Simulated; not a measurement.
# Pr2Se8Ru2K2, a composed functional: a self-consistent calculation at fixed positions

Program: an electronic-structure code (development build), plane waves with its own PAW datasets. The cell is a known structure type with other elements put in, at an estimated volume. It was generated, and needn't be a real material.

## Input

Lengths are in Å, energies in eV and positions fractional. Keys for the starting density, mixing and convergence are left out.

```yaml
crystal:
  lattice:
    - [6.779843, 0.0, 0.0]
    - [0.0, 6.961056, 0.0]
    - [-2.780728, 0.0, 8.479083]
  atoms:
    - { symbol: Pr, position: [0.2317, 0.9997, 0.55344] }
    - { symbol: Pr, position: [0.7683, 0.4997, 0.44656] }
    - { symbol: Se, position: [0.0097, 0.2588, 0.28353] }
    - { symbol: Se, position: [0.9903, 0.7588, 0.71647] }
    - { symbol: Se, position: [0.0327, 0.275, 0.73059] }
    - { symbol: Se, position: [0.9673, 0.775, 0.26941] }
    - { symbol: Se, position: [0.4148, 0.5346, 0.15133] }
    - { symbol: Se, position: [0.5852, 0.0346, 0.84867] }
    - { symbol: Se, position: [0.5771, 0.0852, 0.42233] }
    - { symbol: Se, position: [0.4229, 0.5852, 0.57767] }
    - { symbol: Ru, position: [0.2168, 0.532, 0.3182] }
    - { symbol: Ru, position: [0.7832, 0.032, 0.6818] }
    - { symbol: K, position: [0.2576, 0.0114, 0.0624] }
    - { symbol: K, position: [0.7424, 0.5114, 0.9376] }
kpoints:
  mp_grid: { grid: [3, 3, 2], shift: [0.0, 0.5, 0.0] }
magnetization:
  spin_polarized: false
scf:
  occupations: { method: fermi_dirac }
  lower_state_search: "off"
hamiltonian:
  pseudopotentials: { kind: paw }
  xc: { exchange: { b88: 0.18, rpbe: 0.82 }, correlation: lda }
basis:
  ecutwfc: 420
```

## Result

- Free energy: -73156.0618 eV per cell, -5225.4330 eV per atom (its zero depends on the PAW datasets)
- Energy extrapolated to zero smearing: -73155.5830 eV per cell
- Valence electrons: 204
- k-points at the start of the run: 8
- Spin: not polarised

Electrons near each atom are the smooth valence density's integral over a sphere (radii in Å: Pr 1.40, Se 1.40, Ru 1.40, K 1.40). The spheres may overlap, only waves up to 11 Å⁻¹ are summed, and the values aren't ionic charges.

| Atom | Electrons |
|---|---|
| Pr 1 | 10.41 |
| Pr 2 | 10.41 |
| Se 3 | 15.18 |
| Se 4 | 15.18 |
| Se 5 | 15.16 |
| Se 6 | 15.16 |
| Se 7 | 15.17 |
| Se 8 | 15.17 |
| Se 9 | 15.16 |
| Se 10 | 15.16 |
| Ru 11 | 15.43 |
| Ru 12 | 15.43 |
| K 13 | 7.81 |
| K 14 | 7.81 |

Long-wave Fourier components of the smooth valence density, as its integral over the cell times exp(-iG·r), in electrons:

| h k l | d, Å | Re | Im |
|---|---|---|---|
| 0 0 1 | 8.479 | -38.0 | 0.00 |
| 1 0 0 | 6.442 | 14.2 | 0.00 |
| 1 0 -1 | 6.132 | 18.8 | 0.00 |
| 0 1 1 | 5.380 | 2.81 | 33.0 |
| 0 1 -1 | 5.380 | -2.81 | -33.0 |
| 1 1 0 | 4.728 | 6.42 | 18.9 |
| 1 -1 0 | 4.728 | -6.42 | 18.9 |
| 1 1 -1 | 4.601 | -8.08 | -2.08 |
| 1 -1 -1 | 4.601 | 8.08 | -2.08 |
| 1 0 1 | 4.499 | -29.0 | 0.00 |
| 0 0 2 | 4.239 | -37.2 | 0.00 |
| 1 0 -2 | 4.192 | -32.0 | 0.00 |
| 1 1 1 | 3.778 | -3.37 | -13.6 |
| 1 -1 1 | 3.778 | 3.37 | -13.6 |

This state isn't known to be the ground state.
